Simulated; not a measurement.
# K2Se, a composed functional: a self-consistent calculation at fixed positions

Program: an electronic-structure code (development build), plane waves with its own PAW datasets. The cell matches entry 9009057 of the Crystallography Open Database, at 1.020 times its volume per atom.

## Input

Lengths are in Å, energies in eV and positions fractional. Keys for the starting density, mixing and convergence are left out.

```yaml
crystal:
  lattice:
    - [0.0, 3.86282704, 3.86282704]
    - [3.86282704, 0.0, 3.86282704]
    - [3.86282704, 3.86282704, 0.0]
  atoms:
    - { symbol: K, position: [0.25, 0.25, 0.25] }
    - { symbol: K, position: [0.75, 0.75, 0.75] }
    - { symbol: Se, position: [0.0, 0.0, 0.0] }
kpoints:
  mp_grid: { grid: [4, 4, 4], shift: [0.0, 0.0, 0.0] }
magnetization:
  spin_polarized: false
scf:
  occupations: { method: fermi_dirac, width: 0.0275 }
  lower_state_search: "off"
hamiltonian:
  pseudopotentials: { kind: paw }
  xc:
    exchange: { pbe: { weight: 1.0, kappa: 0.82, mu: 0.2715 } }
    correlation: pbesol
basis:
  ecutwfc: 420
```

## Result

- Free energy: -8612.7341 eV per cell, -2870.9114 eV per atom (its zero depends on the PAW datasets)
- Energy extrapolated to zero smearing: -8612.7341 eV per cell
- Valence electrons: 34
- k-points at the start of the run: 8
- Spin: not polarised

Electrons near each atom are the smooth valence density's integral over a sphere (radii in Å: K 1.40, Se 1.40). The spheres may overlap, only waves up to 11 Å⁻¹ are summed, and the values aren't ionic charges.

| Atom | Electrons |
|---|---|
| K 1 | 7.82 |
| K 2 | 7.82 |
| Se 3 | 15.02 |

Long-wave Fourier components of the smooth valence density, as its integral over the cell times exp(-iG·r), in electrons:

| h k l | d, Å | Re | Im |
|---|---|---|---|
| 1 1 1 | 4.460 | 13.6 | 0.00 |
| 0 1 0 | 4.460 | 13.6 | 0.00 |
| 1 0 0 | 4.460 | 13.6 | 0.00 |
| 0 0 1 | 4.460 | 13.6 | 0.00 |
| 0 1 1 | 3.863 | 0.47 | 0.00 |
| 1 0 1 | 3.863 | 0.47 | 0.00 |
| 1 1 0 | 3.863 | 0.47 | 0.00 |
| 0 1 -1 | 2.731 | 19.4 | 0.00 |
| 1 0 -1 | 2.731 | 19.4 | 0.00 |
| 1 1 2 | 2.731 | 19.4 | 0.00 |
| 1 2 1 | 2.731 | 19.4 | 0.00 |
| 1 -1 0 | 2.731 | 19.4 | 0.00 |
| 2 1 1 | 2.731 | 19.4 | 0.00 |
| 1 2 2 | 2.329 | 8.86 | 0.00 |

This state isn't known to be the ground state.
